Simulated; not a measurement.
# Cr2S2, a composed functional: a self-consistent calculation at fixed positions

Program: an electronic-structure code (development build), plane waves with its own PAW datasets. The cell is a known structure type with other elements put in, at an estimated volume. It was generated, and needn't be a real material.

## Input

Lengths are in Å, energies in eV and positions fractional. Keys for the starting density, mixing and convergence are left out.

```yaml
crystal:
  lattice:
    - [1.621665, 2.808803, 0.0]
    - [-1.621665, 2.808803, 0.0]
    - [0.0, 0.0, 6.329409]
  atoms:
    - { symbol: Cr, position: [0.0, 0.0, 0.0], spin: 3.0 }
    - { symbol: Cr, position: [0.0, 0.0, 0.5], spin: 3.0 }
    - { symbol: S, position: [0.33333, 0.33334, 0.25] }
    - { symbol: S, position: [0.66666, 0.66667, 0.75] }
kpoints:
  mp_grid: { grid: [4, 4, 2], shift: [0, 0, 0] }
magnetization:
  spin_polarized: true
scf:
  occupations: { method: gaussian, width: 0.0109 }
hamiltonian:
  pseudopotentials: { kind: paw }
  xc: { preset: r2scan0, exx: 0.255 }
basis:
  ecutwfc: 500
```

## Result

The hybrid ran on the mesh above. Its free energy and density were then corrected to a 6×6×3 mesh, by adding the change that an r2SCAN run showed between the two meshes.

- Free energy: -8576.3337 eV per cell, -2144.0834 eV per atom (its zero depends on the PAW datasets)
- Valence electrons: 40
- Spin: collinear
- Total spin moment of the cell: about 7.6 μB

Electrons near each atom are the smooth valence density's integral over a sphere (radii in Å: Cr 1.40, S 1.32). The spheres may overlap, only waves up to 11 Å⁻¹ are summed, and the values aren't ionic charges. The spin moments are the program's own, from other spheres that don't overlap.

| Atom | Electrons | Spin moment, μB |
|---|---|---|
| Cr 1 | 13.39 | 3.48 |
| Cr 2 | 13.39 | 3.45 |
| S 3 | 5.69 | -0.04 |
| S 4 | 5.69 | -0.04 |

Long-wave Fourier components of the smooth valence density, as its integral over the cell times exp(-iG·r), in electrons:

| h k l | d, Å | Re | Im |
|---|---|---|---|
| 0 0 2 | 3.165 | 13.5 | 0.00 |
| 0 1 0 | 2.809 | 15.7 | 0.00 |
| 1 0 0 | 2.809 | 15.7 | 0.00 |
| 1 1 0 | 2.809 | 15.7 | 0.00 |
| 0 1 1 | 2.567 | -3.39 | 0.00 |
| 0 1 -1 | 2.567 | 3.41 | 0.00 |
| 1 0 1 | 2.567 | -3.36 | 0.00 |
| 1 0 -1 | 2.567 | 3.36 | 0.00 |
| 1 1 1 | 2.567 | 3.34 | 0.00 |
| 1 1 -1 | 2.567 | -3.32 | 0.00 |
| 0 1 2 | 2.101 | 15.2 | 0.00 |
| 0 1 -2 | 2.101 | 15.2 | 0.00 |
| 1 0 2 | 2.101 | 15.2 | 0.00 |
| 1 0 -2 | 2.101 | 15.1 | 0.00 |

This state isn't known to be the ground state. A hybrid can settle in a wrong state on a partly filled d or f shell, so these values are doubtful.
